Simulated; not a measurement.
# Sr2Se2, PBEsol: a self-consistent calculation at fixed positions

Program: an electronic-structure code (development build), plane waves with its own PAW datasets. The cell is strained, with displaced atoms. It was generated, and needn't be a real material.

## Input

Lengths are in Å, energies in eV and positions fractional. Keys for the starting density, mixing and convergence are left out.

```yaml
crystal:
  lattice:
    - [-3.148186, -0.005854, 3.134939]
    - [3.141181, 0.006275, 3.127935]
    - [0.012129, 6.260934, 0.000421]
  atoms:
    - { symbol: Sr, position: [0.015899, 0.959449, 0.961371] }
    - { symbol: Sr, position: [0.496447, 0.52485, 0.517155] }
    - { symbol: Se, position: [0.987127, 0.996897, 0.406885] }
    - { symbol: Se, position: [0.52375, 0.484448, 0.061801] }
kpoints:
  mp_grid: { grid: [4, 4, 3], shift: [0.5, 0.0, 0.5] }
magnetization:
  spin_polarized: false
scf:
  occupations: { method: cold, width: 0.1082 }
  lower_state_search: "off"
hamiltonian:
  pseudopotentials: { kind: paw }
  xc: pbesol
basis:
  ecutwfc: 420
```

## Result

- Free energy: -17840.0218 eV per cell, -4460.0055 eV per atom (its zero depends on the PAW datasets)
- Energy extrapolated to zero smearing: -17840.0218 eV per cell
- Valence electrons: 52
- k-points at the start of the run: 24
- Spin: not polarised

Electrons near each atom are the smooth valence density's integral over a sphere (radii in Å: Sr 1.40, Se 1.40). The spheres may overlap, only waves up to 11 Å⁻¹ are summed, and the values aren't ionic charges.

| Atom | Electrons |
|---|---|
| Sr 1 | 8.04 |
| Sr 2 | 8.03 |
| Se 3 | 15.04 |
| Se 4 | 15.04 |

Long-wave Fourier components of the smooth valence density, as the integral over the cell of the density times exp(-iG·r), in electrons:

| h k l | d, Å | Re | Im |
|---|---|---|---|
| 0 0 1 | 6.261 | 1.17 | -10.9 |
| 1 0 0 | 4.443 | 0.08 | 2.26 |
| 0 1 0 | 4.433 | -0.07 | 1.67 |
| 1 0 -1 | 3.628 | -11.8 | 1.86 |
| 0 1 1 | 3.623 | -11.4 | -2.24 |
| 1 0 1 | 3.619 | -9.02 | -0.98 |
| 0 1 -1 | 3.613 | -9.96 | 0.64 |
| 1 -1 0 | 3.145 | 31.6 | -2.90 |
| 1 1 0 | 3.131 | 32.1 | 0.65 |
| 0 0 2 | 3.130 | 21.6 | 3.74 |
| 1 -1 -1 | 2.814 | 0.72 | 3.00 |
| 1 -1 1 | 2.806 | 0.06 | -13.1 |
| 1 1 1 | 2.801 | 1.14 | -8.27 |
| 1 1 -1 | 2.800 | 0.59 | 7.90 |

This state isn't known to be the ground state.
